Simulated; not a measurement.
# Yb3AuIn3Si2, r2SCAN: a self-consistent calculation at fixed positions

Program: an electronic-structure code (development build), plane waves with its own PAW datasets. The cell is a known structure type with other elements put in, then strained and with its atoms displaced. It was generated, and needn't be a real material.

## Input

Lengths are in Å, energies in eV and positions fractional. Keys for the starting density, mixing and convergence are left out.

```yaml
crystal:
  lattice:
    - [7.44067, 0.112482, 0.129336]
    - [-3.622923, 6.678321, -0.106849]
    - [0.078164, -0.029436, 4.104072]
  atoms:
    - { symbol: Yb, position: [0.403421, 0.010021, 0.513361] }
    - { symbol: Yb, position: [0.56618, 0.581632, 0.483442] }
    - { symbol: Yb, position: [0.982283, 0.393831, 0.511562] }
    - { symbol: Au, position: [0.001394, 0.989972, 0.520147] }
    - { symbol: In, position: [0.738833, 0.003849, 0.997548] }
    - { symbol: In, position: [0.220895, 0.222466, 0.000207] }
    - { symbol: In, position: [0.985873, 0.752112, 0.018712] }
    - { symbol: Si, position: [0.34168, 0.653253, 0.985825] }
    - { symbol: Si, position: [0.68331, 0.360648, 0.972372] }
kpoints:
  mp_grid: { grid: [3, 3, 5], shift: [0.0, 0.0, 0.0] }
magnetization:
  spin_polarized: false
scf:
  occupations: { method: fermi_dirac }
  lower_state_search: standard
hamiltonian:
  pseudopotentials: { kind: paw }
  xc: r2scan
basis:
  ecutwfc: 500
```

## Result

- Free energy: -72699.3277 eV per cell, -8077.7031 eV per atom (its zero depends on the PAW datasets)
- Energy extrapolated to zero smearing: -72699.1824 eV per cell
- Valence electrons: 138
- k-points at the start of the run: 23
- Spin: not polarised

Electrons near each atom are the smooth valence density's integral over a sphere (radii in Å: Yb 1.40, Au 1.40, In 1.40, Si 1.40). The spheres may overlap, only waves up to 11 Å⁻¹ are summed, and the values aren't ionic charges.

| Atom | Electrons |
|---|---|
| Yb 1 | 22.01 |
| Yb 2 | 22.05 |
| Yb 3 | 22.03 |
| Au 4 | 18.11 |
| In 5 | 11.53 |
| In 6 | 11.58 |
| In 7 | 11.56 |
| Si 8 | 3.20 |
| Si 9 | 3.25 |

Long-wave Fourier components of the smooth valence density, as its integral over the cell times exp(-iG·r), in electrons:

| h k l | d, Å | Re | Im |
|---|---|---|---|
| 0 1 0 | 6.732 | 12.4 | -3.03 |
| 1 0 0 | 6.592 | 10.5 | 0.07 |
| 1 -1 0 | 6.427 | 12.0 | -0.91 |
| 0 0 1 | 4.102 | -39.1 | 2.43 |
| 1 1 0 | 3.894 | -9.77 | -22.5 |
| 1 -2 0 | 3.792 | -13.7 | -25.4 |
| 2 -1 0 | 3.717 | -16.7 | 10.6 |
| 0 1 -1 | 3.525 | 3.97 | -1.07 |
| 1 0 1 | 3.523 | 9.22 | 4.35 |
| 1 -1 1 | 3.520 | 5.17 | -1.69 |
| 0 1 1 | 3.481 | 9.58 | 6.14 |
| 1 0 -1 | 3.443 | 6.64 | -0.14 |
| 1 -1 -1 | 3.399 | 6.09 | 3.81 |
| 0 2 0 | 3.366 | 34.7 | -1.49 |

This state isn't known to be the ground state.
